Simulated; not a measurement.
# S12Pd2Ta4, PBE: a self-consistent calculation at fixed positions

Program: an electronic-structure code (development build), plane waves with its own PAW datasets. The cell is a slab in vacuum. It was generated, and needn't be a real material.

## Input

Lengths are in Å, energies in eV and positions fractional. Keys for the starting density, mixing and convergence are left out.

```yaml
crystal:
  lattice:
    - [6.271339, 0.0, 0.0]
    - [-1.960598, 9.335289, 0.0]
    - [0.0, 0.0, 21.67545124]
  atoms:
    - { symbol: S, position: [0.704004, 0.768119, 0.42420926] }
    - { symbol: S, position: [0.602844, 0.844039, 0.57265788] }
    - { symbol: S, position: [0.166243, 0.269978, 0.42469292] }
    - { symbol: S, position: [0.055037, 0.304668, 0.5689216] }
    - { symbol: Pd, position: [0.926997, 0.017055, 0.42348342] }
    - { symbol: Pd, position: [0.817454, 0.065471, 0.57354605] }
    - { symbol: S, position: [0.65295, 0.132627, 0.39817571] }
    - { symbol: S, position: [0.52678, 0.169897, 0.53568494] }
    - { symbol: S, position: [0.228644, 0.909311, 0.46218014] }
    - { symbol: S, position: [0.101372, 0.940719, 0.60422866] }
    - { symbol: Ta, position: [0.819866, 0.325622, 0.46949103] }
    - { symbol: Ta, position: [0.719099, 0.383997, 0.61656118] }
    - { symbol: Ta, position: [0.036642, 0.705256, 0.38234375] }
    - { symbol: Ta, position: [0.919906, 0.743662, 0.52685917] }
    - { symbol: S, position: [0.10582, 0.595852, 0.47400172] }
    - { symbol: S, position: [0.97569, 0.633742, 0.62261467] }
    - { symbol: S, position: [0.754129, 0.475604, 0.37738533] }
    - { symbol: S, position: [0.639478, 0.510459, 0.5262185] }
kpoints:
  mp_grid: { grid: [3, 2, 1], shift: [0.5, 0.0, 0.0] }
magnetization:
  spin_polarized: false
scf:
  occupations: { method: fermi_dirac }
hamiltonian:
  pseudopotentials: { kind: paw }
  xc: pbe
basis:
  ecutwfc: 420
efield:
  axis: 3
  dipole_correction: true
```

## Result

- Free energy: -64501.9564 eV per cell, -3583.4420 eV per atom (its zero depends on the PAW datasets)
- Energy extrapolated to zero smearing: -64501.7811 eV per cell
- Valence electrons: 160
- k-points at the start of the run: 4
- Spin: not polarised

Electrons near each atom are the smooth valence density's integral over a sphere (radii in Å: S 1.32, Pd 1.40, Ta 1.40). The spheres may overlap, only waves up to 11 Å⁻¹ are summed, and the values aren't ionic charges.

| Atom | Electrons |
|---|---|
| S 1 | 5.27 |
| S 2 | 5.26 |
| S 3 | 5.13 |
| S 4 | 5.23 |
| Pd 5 | 17.25 |
| Pd 6 | 17.38 |
| S 7 | 5.28 |
| S 8 | 5.24 |
| S 9 | 5.19 |
| S 10 | 5.14 |
| Ta 11 | 11.02 |
| Ta 12 | 10.90 |
| Ta 13 | 11.05 |
| Ta 14 | 11.23 |
| S 15 | 5.54 |
| S 16 | 5.29 |
| S 17 | 5.24 |
| S 18 | 5.41 |

Long-wave Fourier components of the smooth valence density, as its integral over the cell times exp(-iG·r), in electrons:

| h k l | d, Å | Re | Im |
|---|---|---|---|
| 0 0 1 | 21.675 | -138 | -0.96 |
| 0 0 2 | 10.838 | 83.5 | 1.41 |
| 0 1 0 | 9.335 | 13.0 | -1.73 |
| 0 1 1 | 8.574 | -7.27 | 0.89 |
| 0 1 -1 | 8.574 | -18.9 | 3.58 |
| 0 0 3 | 7.225 | -21.6 | -1.08 |
| 0 1 2 | 7.073 | 3.53 | -1.08 |
| 0 1 -2 | 7.073 | 20.1 | -4.89 |
| 1 0 0 | 6.137 | 47.6 | 49.8 |
| 1 0 1 | 5.905 | -46.9 | -49.0 |
| 1 0 -1 | 5.905 | -34.5 | -36.4 |
| 0 1 3 | 5.714 | -0.22 | 1.14 |
| 0 1 -3 | 5.714 | -12.2 | 3.69 |
| 1 -1 0 | 5.694 | -6.04 | -12.2 |

This state isn't known to be the ground state.
